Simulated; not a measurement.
# Co2LiO6Cd3, r2SCAN: a self-consistent calculation at fixed positions

Program: an electronic-structure code (development build), plane waves with its own PAW datasets. The cell is a known structure type with other elements put in, then strained and with its atoms displaced. It was generated, and needn't be a real material.

## Input

Lengths are in Å, energies in eV and positions fractional. Keys for the starting density, mixing and convergence are left out.

```yaml
crystal:
  lattice:
    - [2.664956, 4.622008, -0.020117]
    - [2.667146, -4.623274, 0.003126]
    - [1.835099, 0.015443, -6.287604]
  atoms:
    - { symbol: Co, position: [0.336561, 0.671835, 0.998626] }
    - { symbol: Co, position: [0.65752, 0.333185, 0.996133] }
    - { symbol: Li, position: [0.999756, 0.000831, 0.998841] }
    - { symbol: O, position: [0.407065, 0.391409, 0.818759] }
    - { symbol: O, position: [0.599916, 0.604199, 0.183806] }
    - { symbol: O, position: [0.724394, 0.057979, 0.83456] }
    - { symbol: O, position: [0.932968, 0.269838, 0.163048] }
    - { symbol: O, position: [0.281118, 0.941194, 0.165623] }
    - { symbol: O, position: [0.061232, 0.723131, 0.835599] }
    - { symbol: Cd, position: [0.826383, 0.167293, 0.502652] }
    - { symbol: Cd, position: [0.163493, 0.836668, 0.50002] }
    - { symbol: Cd, position: [0.4995, 0.499384, 0.497349] }
kpoints:
  mp_grid: { grid: [4, 4, 3], shift: [0.0, 0.0, 0.5] }
magnetization:
  spin_polarized: false
scf:
  occupations: { method: fermi_dirac }
  lower_state_search: "off"
hamiltonian:
  pseudopotentials: { kind: paw }
  xc: r2scan
basis:
  ecutwfc: 500
```

## Result

- Free energy: -38679.2961 eV per cell, -3223.2747 eV per atom (its zero depends on the PAW datasets)
- Energy extrapolated to zero smearing: -38679.2269 eV per cell
- Valence electrons: 133
- k-points at the start of the run: 26
- Spin: not polarised

Electrons near each atom are the smooth valence density's integral over a sphere (radii in Å: Co 1.39, Li 1.40, O 0.95, Cd 1.40). The spheres may overlap, only waves up to 11 Å⁻¹ are summed, and the values aren't ionic charges.

| Atom | Electrons |
|---|---|
| Co 1 | 16.61 |
| Co 2 | 16.69 |
| Li 3 | 3.46 |
| O 4 | 5.62 |
| O 5 | 5.62 |
| O 6 | 5.60 |
| O 7 | 5.57 |
| O 8 | 5.60 |
| O 9 | 5.59 |
| Cd 10 | 18.83 |
| Cd 11 | 18.83 |
| Cd 12 | 19.03 |

Long-wave Fourier components of the smooth valence density, as its integral over the cell times exp(-iG·r), in electrons:

| h k l | d, Å | Re | Im |
|---|---|---|---|
| 0 0 1 | 6.282 | -3.57 | 0.51 |
| 1 -1 0 | 4.623 | -12.2 | -1.47 |
| 0 1 0 | 4.478 | -11.4 | -0.19 |
| 1 0 0 | 4.471 | -14.2 | 0.58 |
| 1 0 1 | 4.168 | -12.4 | -0.27 |
| 0 1 1 | 4.162 | -10.2 | 0.43 |
| 1 -1 1 | 3.732 | -11.6 | -0.31 |
| 1 -1 -1 | 3.714 | -12.6 | 0.73 |
| 0 1 -1 | 3.285 | -10.7 | 0.23 |
| 1 0 -1 | 3.276 | -10.7 | -0.78 |
| 0 0 2 | 3.141 | 53.6 | 0.92 |
| 1 0 2 | 2.939 | -10.4 | -1.17 |
| 0 1 2 | 2.932 | -9.51 | -1.30 |
| 1 1 1 | 2.644 | -29.6 | -0.16 |

This state isn't known to be the ground state.
